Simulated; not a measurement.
# GeAg2S4Ba, PBE: a self-consistent calculation at fixed positions

Program: an electronic-structure code (development build), plane waves with its own PAW datasets. The cell is strained, with displaced atoms. It was generated, and needn't be a real material.

## Input

Lengths are in Å, energies in eV and positions fractional. Keys for the starting density, mixing and convergence are left out.

```yaml
crystal:
  lattice:
    - [-3.441653, 3.453713, 4.050394]
    - [3.395754, -3.383339, 3.951367]
    - [3.450722, 3.392408, -3.990458]
  atoms:
    - { symbol: Ge, position: [0.477241, 0.487314, 0.01199] }
    - { symbol: Ag, position: [0.742235, 0.221217, 0.453753] }
    - { symbol: Ag, position: [0.265364, 0.775352, 0.493463] }
    - { symbol: S, position: [0.515085, 0.502778, 0.38958] }
    - { symbol: S, position: [0.531383, 0.871194, 0.058678] }
    - { symbol: S, position: [0.156725, 0.162393, 0.587349] }
    - { symbol: S, position: [0.889513, 0.534077, 0.05002] }
    - { symbol: Ba, position: [0.982559, 0.998929, 0.002603] }
kpoints:
  mp_grid: { grid: [4, 4, 4], shift: [0.0, 0.0, 0.0] }
magnetization:
  spin_polarized: false
scf:
  occupations: { method: fermi_dirac }
  lower_state_search: "off"
hamiltonian:
  pseudopotentials: { kind: paw }
  xc: pbe
basis:
  ecutwfc: 420
```

## Result

- Free energy: -29038.3994 eV per cell, -3629.7999 eV per atom (its zero depends on the PAW datasets)
- Energy extrapolated to zero smearing: -29038.3969 eV per cell
- Valence electrons: 86
- k-points at the start of the run: 36
- Spin: not polarised

Electrons near each atom are the smooth valence density's integral over a sphere (radii in Å: Ge 1.40, Ag 1.40, S 1.32, Ba 1.40). The spheres may overlap, only waves up to 11 Å⁻¹ are summed, and the values aren't ionic charges.

| Atom | Electrons |
|---|---|
| Ge 1 | 13.15 |
| Ag 2 | 18.27 |
| Ag 3 | 18.08 |
| S 4 | 5.39 |
| S 5 | 5.63 |
| S 6 | 5.40 |
| S 7 | 5.36 |
| Ba 8 | 7.38 |

Long-wave Fourier components of the smooth valence density, as the integral over the cell of the density times exp(-iG·r), in electrons:

| h k l | d, Å | Re | Im |
|---|---|---|---|
| 1 0 0 | 5.247 | -10.6 | -0.45 |
| 1 0 -1 | 5.231 | -9.78 | 0.45 |
| 0 1 0 | 5.172 | -3.33 | -0.33 |
| 0 1 -1 | 5.157 | -10.1 | 1.43 |
| 0 0 1 | 4.847 | -12.2 | -9.76 |
| 1 -1 0 | 4.834 | -10.2 | 2.53 |
| 1 1 -1 | 4.000 | -21.4 | 9.67 |
| 1 -1 -1 | 3.423 | 31.9 | -4.07 |
| 1 -1 1 | 3.423 | 33.0 | 4.91 |
| 2 0 -1 | 3.113 | 38.2 | 6.52 |
| 1 1 0 | 3.092 | 34.8 | -3.55 |
| 1 1 -2 | 3.079 | 36.8 | -14.7 |
| 0 2 -1 | 3.051 | 36.9 | 5.52 |
| 2 -1 0 | 2.877 | -6.68 | -7.52 |

This state isn't known to be the ground state.
